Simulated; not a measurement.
# CAu, PBE: a self-consistent calculation at fixed positions

Program: an electronic-structure code (development build), plane waves with its own PAW datasets. The cell is a known structure type with other elements put in, at an estimated volume. It was generated, and needn't be a real material.

## Input

Lengths are in Å, energies in eV and positions fractional. Keys for the starting density, mixing and convergence are left out.

```yaml
crystal:
  lattice:
    - [2.901573, 0.0, 0.0]
    - [0.0, 2.901573, 0.0]
    - [0.0, 0.0, 2.901573]
  atoms:
    - { symbol: C, position: [0.5, 0.5, 0.5] }
    - { symbol: Au, position: [0.0, 0.0, 0.0] }
kpoints:
  mp_grid: { grid: [6, 6, 6], shift: [0.5, 0.5, 0.5] }
magnetization:
  spin_polarized: false
scf:
  occupations: { method: fermi_dirac }
  lower_state_search: "off"
hamiltonian:
  pseudopotentials: { kind: paw }
  xc: pbe
basis:
  ecutwfc: 420
```

## Result

- Free energy: -13395.4585 eV per cell, -6697.7292 eV per atom (its zero depends on the PAW datasets)
- Energy extrapolated to zero smearing: -13395.4312 eV per cell
- Valence electrons: 23
- k-points at the start of the run: 10
- Spin: not polarised

Electrons near each atom are the smooth valence density's integral over a sphere (radii in Å: C 1.06, Au 1.40). The spheres may overlap, only waves up to 11 Å⁻¹ are summed, and the values aren't ionic charges.

| Atom | Electrons |
|---|---|
| C 1 | 3.29 |
| Au 2 | 17.87 |

Long-wave Fourier components of the smooth valence density, as its integral over the cell times exp(-iG·r), in electrons:

| h k l | d, Å | Re | Im |
|---|---|---|---|
| 0 0 1 | 2.902 | 9.18 | 0.00 |
| 0 1 0 | 2.902 | 9.18 | 0.00 |
| 1 0 0 | 2.902 | 9.18 | 0.00 |
| 0 1 1 | 2.052 | 8.50 | 0.00 |
| 0 1 -1 | 2.052 | 8.50 | 0.00 |
| 1 0 1 | 2.052 | 8.50 | 0.00 |
| 1 0 -1 | 2.052 | 8.50 | 0.00 |
| 1 1 0 | 2.052 | 8.50 | 0.00 |
| 1 -1 0 | 2.052 | 8.50 | 0.00 |
| 1 1 1 | 1.675 | 4.37 | 0.00 |
| 1 1 -1 | 1.675 | 4.37 | 0.00 |
| 1 -1 1 | 1.675 | 4.37 | 0.00 |
| 1 -1 -1 | 1.675 | 4.37 | 0.00 |
| 0 0 2 | 1.451 | 3.79 | 0.00 |

This state isn't known to be the ground state.
